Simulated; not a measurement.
# Fe4Cr4P4, BLYP +U: a self-consistent calculation at fixed positions

Program: an electronic-structure code (development build), plane waves with its own PAW datasets. The cell is strained, with displaced atoms. It was generated, and needn't be a real material.

## Input

Lengths are in Å, energies in eV and positions fractional. Keys for the starting density, mixing and convergence are left out.

```yaml
crystal:
  lattice:
    - [5.814617, -0.023052, -0.120614]
    - [-0.014104, 3.774726, -0.033667]
    - [-0.137674, -0.062807, 6.808447]
  atoms:
    - { symbol: Fe, position: [0.118339, 0.352725, 0.541772] }
    - { symbol: Fe, position: [0.347531, 0.749256, 0.045302] }
    - { symbol: Fe, position: [0.667454, 0.20225, 0.9396] }
    - { symbol: Fe, position: [0.884614, 0.768777, 0.418784] }
    - { symbol: Cr, position: [0.040431, 0.178802, 0.158494] }
    - { symbol: Cr, position: [0.427111, 0.777027, 0.684654] }
    - { symbol: Cr, position: [0.505814, 0.233114, 0.36344] }
    - { symbol: Cr, position: [0.031656, 0.800683, 0.803697] }
    - { symbol: P, position: [0.770331, 0.224012, 0.600801] }
    - { symbol: P, position: [0.704972, 0.76035, 0.071479] }
    - { symbol: P, position: [0.280898, 0.159021, 0.925122] }
    - { symbol: P, position: [0.26037, 0.812507, 0.419309] }
kpoints:
  mp_grid: { grid: [3, 5, 3], shift: [0.5, 0.5, 0.5] }
magnetization:
  spin_polarized: false
scf:
  occupations: { method: fermi_dirac }
  lower_state_search: "off"
hamiltonian:
  pseudopotentials: { kind: paw }
  xc: blyp
  hubbard:
    projectors: all-electron-ortho-atomic
    sites: [{ species: P, l: p, u_eff: 6.4 }]
basis:
  ecutwfc: 420
```

## Result

- Free energy: -34509.1935 eV per cell, -2875.7661 eV per atom (its zero depends on the PAW datasets)
- Energy extrapolated to zero smearing: -34508.9151 eV per cell
- Valence electrons: 140
- k-points at the start of the run: 23
- Spin: not polarised

Electrons near each atom are the smooth valence density's integral over a sphere (radii in Å: Fe 1.40, Cr 1.40, P 1.39). The spheres may overlap, only waves up to 11 Å⁻¹ are summed, and the values aren't ionic charges.

| Atom | Electrons |
|---|---|
| Fe 1 | 16.62 |
| Fe 2 | 17.00 |
| Fe 3 | 16.60 |
| Fe 4 | 16.27 |
| Cr 5 | 13.58 |
| Cr 6 | 13.89 |
| Cr 7 | 13.64 |
| Cr 8 | 13.74 |
| P 9 | 5.35 |
| P 10 | 5.72 |
| P 11 | 6.64 |
| P 12 | 5.89 |

Eigenvalues of the Hubbard occupation matrices (for one spin):

- P 9 3p: 0.64 0.66 0.68
- P 10 3p: 0.62 0.64 0.67
- P 11 3p: 0.57 0.64 0.65
- P 12 3p: 0.61 0.65 0.65

Long-wave Fourier components of the smooth valence density, as its integral over the cell times exp(-iG·r), in electrons:

| h k l | d, Å | Re | Im |
|---|---|---|---|
| 0 0 1 | 6.803 | -1.09 | 1.85 |
| 1 0 0 | 5.811 | 5.08 | -10.2 |
| 1 0 -1 | 4.511 | -15.8 | 2.65 |
| 1 0 1 | 4.332 | -9.01 | -0.76 |
| 0 1 0 | 3.774 | 11.8 | 3.78 |
| 0 0 2 | 3.402 | 20.9 | 5.66 |
| 0 1 -1 | 3.326 | 24.3 | 1.77 |
| 0 1 1 | 3.275 | -1.52 | -0.02 |
| 1 -1 0 | 3.177 | -11.6 | 3.40 |
| 1 1 0 | 3.153 | 8.28 | 6.66 |
| 1 0 -2 | 2.990 | 18.2 | 4.55 |
| 2 0 0 | 2.905 | 17.5 | -0.17 |
| 1 1 -1 | 2.903 | 28.7 | -16.4 |
| 1 -1 -1 | 2.886 | -12.6 | 16.7 |

This state isn't known to be the ground state.
